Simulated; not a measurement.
# ReTmO6Ba2, BLYP: a self-consistent calculation at fixed positions

Program: an electronic-structure code (development build), plane waves with its own PAW datasets. The cell matches entry 1534226 of the Crystallography Open Database, at 0.976 times its volume per atom.

## Input

Lengths are in Å, energies in eV and positions fractional. Keys for the starting density, mixing and convergence are left out.

```yaml
crystal:
  lattice:
    - [0.0, 4.137981, 4.137981]
    - [4.137981, 0.0, 4.137981]
    - [4.137981, 4.137981, 0.0]
  atoms:
    - { symbol: Re, position: [0.0, 0.0, 0.0] }
    - { symbol: Tm, position: [0.5, 0.5, 0.5] }
    - { symbol: O, position: [0.75, 0.25, 0.25] }
    - { symbol: O, position: [0.25, 0.75, 0.25] }
    - { symbol: O, position: [0.25, 0.75, 0.75] }
    - { symbol: O, position: [0.75, 0.25, 0.75] }
    - { symbol: O, position: [0.25, 0.25, 0.75] }
    - { symbol: O, position: [0.75, 0.75, 0.25] }
    - { symbol: Ba, position: [0.25, 0.25, 0.25] }
    - { symbol: Ba, position: [0.75, 0.75, 0.75] }
kpoints:
  mp_grid: { grid: [4, 4, 4], shift: [0.0, 0.0, 0.0] }
magnetization:
  spin_polarized: false
scf:
  occupations: { method: fermi_dirac }
  lower_state_search: "off"
hamiltonian:
  pseudopotentials: { kind: paw }
  xc: blyp
basis:
  ecutwfc: 420
```

## Result

- Free energy: -39189.7139 eV per cell, -3918.9714 eV per atom (its zero depends on the PAW datasets)
- Energy extrapolated to zero smearing: -39189.5332 eV per cell
- Valence electrons: 94
- k-points at the start of the run: 8
- Spin: not polarised

Electrons near each atom are the smooth valence density's integral over a sphere (radii in Å: Re 1.40, Tm 1.40, O 0.95, Ba 1.40). The spheres may overlap, only waves up to 11 Å⁻¹ are summed, and the values aren't ionic charges.

| Atom | Electrons |
|---|---|
| Re 1 | 13.71 |
| Tm 2 | 21.72 |
| O 3 | 5.71 |
| O 4 | 5.71 |
| O 5 | 5.71 |
| O 6 | 5.71 |
| O 7 | 5.71 |
| O 8 | 5.71 |
| Ba 9 | 7.39 |
| Ba 10 | 7.39 |

Long-wave Fourier components of the smooth valence density, as its integral over the cell times exp(-iG·r), in electrons:

| h k l | d, Å | Re | Im |
|---|---|---|---|
| 0 0 1 | 4.778 | -7.94 | 0.00 |
| 0 1 0 | 4.778 | -7.94 | 0.00 |
| 1 0 0 | 4.778 | -7.94 | 0.00 |
| 1 1 1 | 4.778 | -7.94 | 0.00 |
| 0 1 1 | 4.138 | 28.4 | 0.00 |
| 1 0 1 | 4.138 | 28.4 | 0.00 |
| 1 1 0 | 4.138 | 28.4 | 0.00 |
| 0 1 -1 | 2.926 | 21.0 | 0.00 |
| 1 0 -1 | 2.926 | 21.0 | 0.00 |
| 1 1 2 | 2.926 | 21.0 | 0.00 |
| 1 2 1 | 2.926 | 21.0 | 0.00 |
| 1 -1 0 | 2.926 | 21.0 | 0.00 |
| 2 1 1 | 2.926 | 21.0 | 0.00 |
| 0 1 2 | 2.495 | -7.47 | 0.00 |

This state isn't known to be the ground state.
